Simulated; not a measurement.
# Mn4Si4, RPBE with spin-orbit coupling: a self-consistent calculation at fixed positions

Program: an electronic-structure code (development build), plane waves with its own PAW datasets. The cell is a known structure type with other elements put in, at an estimated volume. It was generated, and needn't be a real material.

## Input

Lengths are in Å, energies in eV and positions fractional. Keys for the starting density, mixing and convergence are left out.

```yaml
crystal:
  lattice:
    - [4.70152798, 0.0, 0.0]
    - [0.0, 4.70152798, 0.0]
    - [0.0, 0.0, 4.70152798]
  atoms:
    - { symbol: Mn, position: [0.136, 0.136, 0.136], spin: 4.5, spin_axis: [0.0, 0.0, 1.0] }
    - { symbol: Mn, position: [0.364, 0.864, 0.636], spin: 4.5, spin_axis: [0.0, 0.0, 1.0] }
    - { symbol: Mn, position: [0.636, 0.364, 0.864], spin: 4.5, spin_axis: [0.0, 0.0, 1.0] }
    - { symbol: Mn, position: [0.864, 0.636, 0.364], spin: 4.5, spin_axis: [0.0, 0.0, 1.0] }
    - { symbol: Si, position: [0.846, 0.846, 0.846] }
    - { symbol: Si, position: [0.654, 0.154, 0.346] }
    - { symbol: Si, position: [0.346, 0.654, 0.154] }
    - { symbol: Si, position: [0.154, 0.346, 0.654] }
kpoints:
  mp_grid: { grid: [4, 4, 4], shift: [0.5, 0.5, 0.5] }
magnetization:
  noncollinear: true
  spin_orbit: true
scf:
  occupations: { method: methfessel_paxton, width: 0.0133 }
hamiltonian:
  pseudopotentials: { kind: paw_fr }
  xc: rpbe
basis:
  ecutwfc: 420
```

## Result

- Free energy: -18173.0536 eV per cell, -2271.6317 eV per atom (its zero depends on the PAW datasets)
- Energy extrapolated to zero smearing: -18173.0534 eV per cell
- Valence electrons: 76
- k-points at the start of the run: 16
- Spin: spinor wavefunctions
- Total spin moment of the cell: about (0.0, 0.0, 7.2) μB

Electrons near each atom are the smooth valence density's integral over a sphere (radii in Å: Mn 1.40, Si 1.40). The spheres may overlap, only waves up to 11 Å⁻¹ are summed, and the values aren't ionic charges. The spin moments are the program's own, under a smooth weight round each atom that overlaps its neighbours', so an atom can show some of a neighbour's spin and they needn't add up to the total.

| Atom | Electrons | Spin moment (x, y, z), μB |
|---|---|---|
| Mn 1 | 14.82 | 0.01, 0.00, 1.83 |
| Mn 2 | 14.82 | -0.01, 0.00, 1.83 |
| Mn 3 | 14.82 | -0.01, 0.00, 1.83 |
| Mn 4 | 14.82 | 0.01, 0.00, 1.83 |
| Si 5 | 3.63 | 0.00, 0.00, -0.06 |
| Si 6 | 3.63 | 0.00, 0.00, -0.06 |
| Si 7 | 3.63 | 0.00, 0.00, -0.06 |
| Si 8 | 3.63 | 0.00, 0.00, -0.06 |

Long-wave Fourier components of the smooth valence density, as its integral over the cell times exp(-iG·r), in electrons:

| h k l | d, Å | Re | Im |
|---|---|---|---|
| 0 1 1 | 3.325 | 0.00 | -19.4 |
| 0 1 -1 | 3.325 | 0.00 | -19.4 |
| 1 0 1 | 3.325 | 0.00 | -19.4 |
| 1 0 -1 | 3.325 | 0.00 | 19.4 |
| 1 1 0 | 3.325 | 0.00 | -19.4 |
| 1 -1 0 | 3.325 | 0.00 | -19.4 |
| 1 1 1 | 2.714 | 11.6 | 15.0 |
| 1 1 -1 | 2.714 | 11.6 | -15.0 |
| 1 -1 1 | 2.714 | 11.6 | -15.0 |
| 1 -1 -1 | 2.714 | 11.6 | 15.0 |
| 0 0 2 | 2.351 | -5.21 | 0.00 |
| 0 2 0 | 2.351 | -5.21 | 0.00 |
| 2 0 0 | 2.351 | -5.21 | 0.00 |
| 0 1 2 | 2.103 | 0.00 | -20.1 |

This state isn't known to be the ground state.
